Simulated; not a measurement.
# FNa2, a composed functional: a self-consistent calculation at fixed positions

Program: an electronic-structure code (development build), plane waves with its own PAW datasets. The cell is a known structure type with other elements put in, at an estimated volume. It was generated, and needn't be a real material.

## Input

Lengths are in Å, energies in eV and positions fractional. Keys for the starting density, mixing and convergence are left out.

```yaml
crystal:
  lattice:
    - [0.0, 3.296979, 3.296979]
    - [3.296979, 0.0, 3.296979]
    - [3.296979, 3.296979, 0.0]
  atoms:
    - { symbol: F, position: [0.0, 0.0, 0.0] }
    - { symbol: Na, position: [0.25, 0.25, 0.25] }
    - { symbol: Na, position: [0.75, 0.75, 0.75] }
kpoints:
  mp_grid: { grid: [3, 3, 3], shift: [0, 0, 0] }
magnetization:
  spin_polarized: false
scf:
  occupations: { method: fermi_dirac }
hamiltonian:
  pseudopotentials: { kind: paw }
  xc: { exchange: pbe, correlation: pbe, exx: { coeff: 0.144 } }
basis:
  ecutwfc: 420
```

## Result

The hybrid ran on the mesh above. Its free energy and density were then corrected to a 5×5×5 mesh, by adding the change that a PBE run showed between the two meshes.

- Free energy: -3782.7661 eV per cell, -1260.9220 eV per atom (its zero depends on the PAW datasets)
- Valence electrons: 25
- k-points at the start of the run: 4
- Spin: not polarised

Electrons near each atom are the smooth valence density's integral over a sphere (radii in Å: F 0.96, Na 1.40). The spheres may overlap, only waves up to 11 Å⁻¹ are summed, and the values aren't ionic charges.

| Atom | Electrons |
|---|---|
| F 1 | 6.64 |
| Na 2 | 8.18 |
| Na 3 | 8.18 |

Long-wave Fourier components of the smooth valence density, as its integral over the cell times exp(-iG·r), in electrons:

| h k l | d, Å | Re | Im |
|---|---|---|---|
| 1 1 1 | 3.807 | 6.17 | 0.00 |
| 0 0 1 | 3.807 | 6.17 | 0.00 |
| 0 1 0 | 3.807 | 6.17 | 0.00 |
| 1 0 0 | 3.807 | 6.17 | 0.00 |
| 0 1 1 | 3.297 | -7.88 | 0.00 |
| 1 0 1 | 3.297 | -7.88 | 0.00 |
| 1 1 0 | 3.297 | -7.88 | 0.00 |
| 0 1 -1 | 2.331 | 16.4 | 0.00 |
| 1 0 -1 | 2.331 | 16.4 | 0.00 |
| 1 1 2 | 2.331 | 16.4 | 0.00 |
| 1 2 1 | 2.331 | 16.4 | 0.00 |
| 1 -1 0 | 2.331 | 16.4 | 0.00 |
| 2 1 1 | 2.331 | 16.4 | 0.00 |
| 0 1 2 | 1.988 | 3.90 | 0.00 |

This state isn't known to be the ground state.
